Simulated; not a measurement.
# Dy2As2, PBE +U: a self-consistent calculation at fixed positions

Program: an electronic-structure code (development build), plane waves with its own PAW datasets. The cell matches entry 9008623 of the Crystallography Open Database, at 1.020 times its volume per atom.

## Input

Lengths are in Å, energies in eV and positions fractional. Keys for the starting density, mixing and convergence are left out.

```yaml
crystal:
  lattice:
    - [0.0, 2.90919202, 2.90919202]
    - [2.90919202, 0.0, 2.90919202]
    - [5.81838404, 5.81838404, 0.0]
  atoms:
    - { symbol: Dy, position: [0.0, 0.0, 0.0], spin: 5.0 }
    - { symbol: Dy, position: [0.0, 0.0, 0.5], spin: -5.0 }
    - { symbol: As, position: [0.5, 0.5, 0.25] }
    - { symbol: As, position: [0.5, 0.5, 0.75] }
kpoints:
  mp_grid: { grid: [5, 5, 3], shift: [0.0, 0.0, 0.0] }
magnetization:
  spin_polarized: true
scf:
  occupations: { method: methfessel_paxton, width: 0.0482 }
hamiltonian:
  pseudopotentials: { kind: paw }
  xc: pbe
  hubbard: { projectors: atomic, sites: [{ species: Dy, l: f, u_eff: 6.31 }] }
basis:
  ecutwfc: 420
```

## Result

- Free energy: -30927.7112 eV per cell, -7731.9278 eV per atom (its zero depends on the PAW datasets)
- Energy extrapolated to zero smearing: -30927.7111 eV per cell
- Valence electrons: 70
- k-points at the start of the run: 38 (the crystal's symmetry wasn't imposed)
- Spin: collinear
- Total spin moment of the cell: about 0.0 μB

Electrons near each atom are the smooth valence density's integral over a sphere (radii in Å: Dy 1.40, As 1.40). The spheres may overlap, only waves up to 11 Å⁻¹ are summed, and the values aren't ionic charges. The spin moments are the program's own, from other spheres that don't overlap.

| Atom | Electrons | Spin moment, μB |
|---|---|---|
| Dy 1 | 17.65 | 5.04 |
| Dy 2 | 17.65 | -5.04 |
| As 3 | 14.22 | 0.00 |
| As 4 | 14.22 | 0.00 |

Long-wave Fourier components of the smooth valence density, as its integral over the cell times exp(-iG·r), in electrons:

| h k l | d, Å | Re | Im |
|---|---|---|---|
| 0 0 2 | 3.359 | 5.12 | 0.00 |
| 0 1 0 | 3.359 | 5.14 | 0.00 |
| 1 0 0 | 3.359 | 5.12 | 0.00 |
| 1 1 2 | 3.359 | 5.12 | 0.00 |
| 0 1 2 | 2.909 | 44.1 | 0.00 |
| 1 0 2 | 2.909 | 44.1 | 0.00 |
| 1 1 0 | 2.909 | 44.1 | 0.00 |
| 1 1 4 | 2.057 | 32.2 | 0.00 |
| 0 1 -2 | 2.057 | 32.3 | 0.00 |
| 1 0 -2 | 2.057 | 32.2 | 0.00 |
| 1 2 2 | 2.057 | 32.2 | 0.00 |
| 1 -1 0 | 2.057 | 32.3 | 0.00 |
| 2 1 2 | 2.057 | 32.2 | 0.00 |
| 0 1 4 | 1.754 | 1.99 | 0.00 |

This state isn't known to be the ground state. An open f shell has many self-consistent states, and a run often ends in a higher one.
